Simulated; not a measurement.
# Sr2CrO4, a composed functional: a self-consistent calculation at fixed positions

Program: an electronic-structure code (development build), plane waves with its own PAW datasets. The cell is a known structure type with other elements put in, then strained and with its atoms displaced. It was generated, and needn't be a real material.

## Input

Lengths are in Å, energies in eV and positions fractional. Keys for the starting density, mixing and convergence are left out.

```yaml
crystal:
  lattice:
    - [0.044307, 3.892272, 0.003367]
    - [3.878108, 0.044307, -0.023965]
    - [2.00008, 1.962828, -6.640541]
  atoms:
    - { symbol: Sr, position: [0.393384, 0.34645, 0.294096] }
    - { symbol: Sr, position: [0.655446, 0.631706, 0.726252] }
    - { symbol: Cr, position: [0.008728, 0.024824, 0.013152] }
    - { symbol: O, position: [0.515489, 0.087053, 0.992364] }
    - { symbol: O, position: [0.952883, 0.458877, 0.036683] }
    - { symbol: O, position: [0.184474, 0.173793, 0.686621] }
    - { symbol: O, position: [0.798242, 0.822634, 0.323339] }
kpoints:
  mp_grid: { grid: [5, 5, 3], shift: [0.5, 0.0, 0.0] }
magnetization:
  spin_polarized: false
scf:
  occupations: { method: fermi_dirac, width: 0.0996 }
  lower_state_search: "off"
hamiltonian:
  pseudopotentials: { kind: paw }
  xc:
    exchange: { pbe: { weight: 1.0, kappa: 1.133, mu: 0.1167 } }
    correlation: lyp
basis:
  ecutwfc: 420
```

## Result

- Free energy: -12553.0986 eV per cell, -1793.2998 eV per atom (its zero depends on the PAW datasets)
- Energy extrapolated to zero smearing: -12553.0008 eV per cell
- Valence electrons: 58
- k-points at the start of the run: 38
- Spin: not polarised

Electrons near each atom are the smooth valence density's integral over a sphere (radii in Å: Sr 1.40, Cr 1.40, O 0.95). The spheres may overlap, only waves up to 11 Å⁻¹ are summed, and the values aren't ionic charges.

| Atom | Electrons |
|---|---|
| Sr 1 | 8.12 |
| Sr 2 | 8.08 |
| Cr 3 | 14.28 |
| O 4 | 5.69 |
| O 5 | 5.72 |
| O 6 | 5.55 |
| O 7 | 5.58 |

Long-wave Fourier components of the smooth valence density, as its integral over the cell times exp(-iG·r), in electrons:

| h k l | d, Å | Re | Im |
|---|---|---|---|
| 0 0 1 | 6.630 | 15.5 | -1.70 |
| 1 0 0 | 3.736 | 5.87 | 2.79 |
| 0 1 1 | 3.733 | 8.55 | -5.18 |
| 1 0 1 | 3.732 | 11.0 | 0.77 |
| 0 1 0 | 3.709 | 7.06 | -6.01 |
| 0 0 2 | 3.315 | 2.88 | -1.67 |
| 0 1 2 | 2.932 | 7.65 | -3.98 |
| 1 0 -1 | 2.924 | 7.36 | 1.65 |
| 1 0 2 | 2.918 | 8.34 | -4.94 |
| 0 1 -1 | 2.897 | 7.82 | -4.55 |
| 1 1 1 | 2.779 | 17.4 | -2.48 |
| 1 -1 0 | 2.716 | 17.0 | -2.53 |
| 1 1 2 | 2.569 | -2.69 | -0.92 |
| 1 1 0 | 2.556 | -5.10 | -1.69 |

This state isn't known to be the ground state.
